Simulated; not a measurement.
# Co3S2Sn2, r2SCAN with spin-orbit coupling: a self-consistent calculation at fixed positions

Program: an electronic-structure code (development build), plane waves with its own PAW datasets. The cell matches entry 1528948 of the Crystallography Open Database, at 1.024 times its volume per atom.

## Input

Lengths are in Å, energies in eV and positions fractional. Keys for the starting density, mixing and convergence are left out.

```yaml
crystal:
  lattice:
    - [2.700299, 4.677051, 0.0]
    - [-2.700299, 4.677051, 0.0]
    - [0.0, -3.118031, 4.411084]
  atoms:
    - { symbol: Co, position: [0.0, 0.0, 0.5], spin: 3, spin_axis: [0.0, -0.57722, 0.81659] }
    - { symbol: Co, position: [0.5, 0.0, 0.5], spin: 3, spin_axis: [0.0, -0.57722, 0.81659] }
    - { symbol: Co, position: [0.0, 0.5, 0.5], spin: 3, spin_axis: [0.0, -0.57722, 0.81659] }
    - { symbol: S, position: [0.283, 0.283, 0.849] }
    - { symbol: S, position: [0.717, 0.717, 0.151] }
    - { symbol: Sn, position: [0.5, 0.5, 0.5] }
    - { symbol: Sn, position: [0.0, 0.0, 0.0] }
kpoints:
  mp_grid: { grid: [4, 4, 4], shift: [0.0, 0.0, 0.0] }
magnetization:
  noncollinear: true
  spin_orbit: true
scf:
  occupations: { method: fermi_dirac }
hamiltonian:
  pseudopotentials: { kind: paw_fr }
  xc: r2scan
basis:
  ecutwfc: 500
```

## Result

- Free energy: -29260.3407 eV per cell, -4180.0487 eV per atom (its zero depends on the PAW datasets)
- Energy extrapolated to zero smearing: -29260.2948 eV per cell
- Valence electrons: 91
- k-points at the start of the run: 24
- Spin: spinor wavefunctions
- Total spin moment of the cell: about (0.0, -0.6, 0.9) μB

Electrons near each atom are the smooth valence density's integral over a sphere (radii in Å: Co 1.39, S 1.32, Sn 1.40). The spheres may overlap, only waves up to 11 Å⁻¹ are summed, and the values aren't ionic charges. The spin moments are the program's own, under a smooth weight round each atom that overlaps its neighbours', so an atom can show some of a neighbour's spin and they needn't add up to the total.

| Atom | Electrons | Spin moment (x, y, z), μB |
|---|---|---|
| Co 1 | 17.09 | 0.00, -0.25, 0.36 |
| Co 2 | 17.09 | 0.00, -0.25, 0.35 |
| Co 3 | 17.09 | 0.00, -0.25, 0.35 |
| S 4 | 5.59 | 0.00, 0.00, 0.00 |
| S 5 | 5.59 | 0.00, 0.00, 0.00 |
| Sn 6 | 12.31 | 0.00, 0.02, -0.03 |
| Sn 7 | 12.27 | 0.00, 0.02, -0.03 |

Long-wave Fourier components of the smooth valence density, as its integral over the cell times exp(-iG·r), in electrons:

| h k l | d, Å | Re | Im |
|---|---|---|---|
| 0 0 1 | 4.411 | -39.3 | 0.00 |
| 0 1 0 | 4.410 | 13.0 | 0.00 |
| 1 0 0 | 4.410 | 13.0 | 0.00 |
| 1 1 -1 | 4.410 | 13.0 | 0.00 |
| 1 1 0 | 3.819 | -1.15 | 0.00 |
| 0 1 -1 | 3.819 | -1.15 | 0.00 |
| 1 0 -1 | 3.819 | -1.15 | 0.00 |
| 0 1 1 | 2.701 | 5.67 | 0.00 |
| 1 0 1 | 2.701 | 5.67 | 0.00 |
| 1 1 -2 | 2.701 | 5.67 | 0.00 |
| 1 -1 0 | 2.700 | 7.00 | 0.00 |
| 1 2 -1 | 2.700 | 7.00 | 0.00 |
| 2 1 -1 | 2.700 | 7.00 | 0.00 |
| 1 1 1 | 2.303 | 8.07 | 0.00 |

This state isn't known to be the ground state.
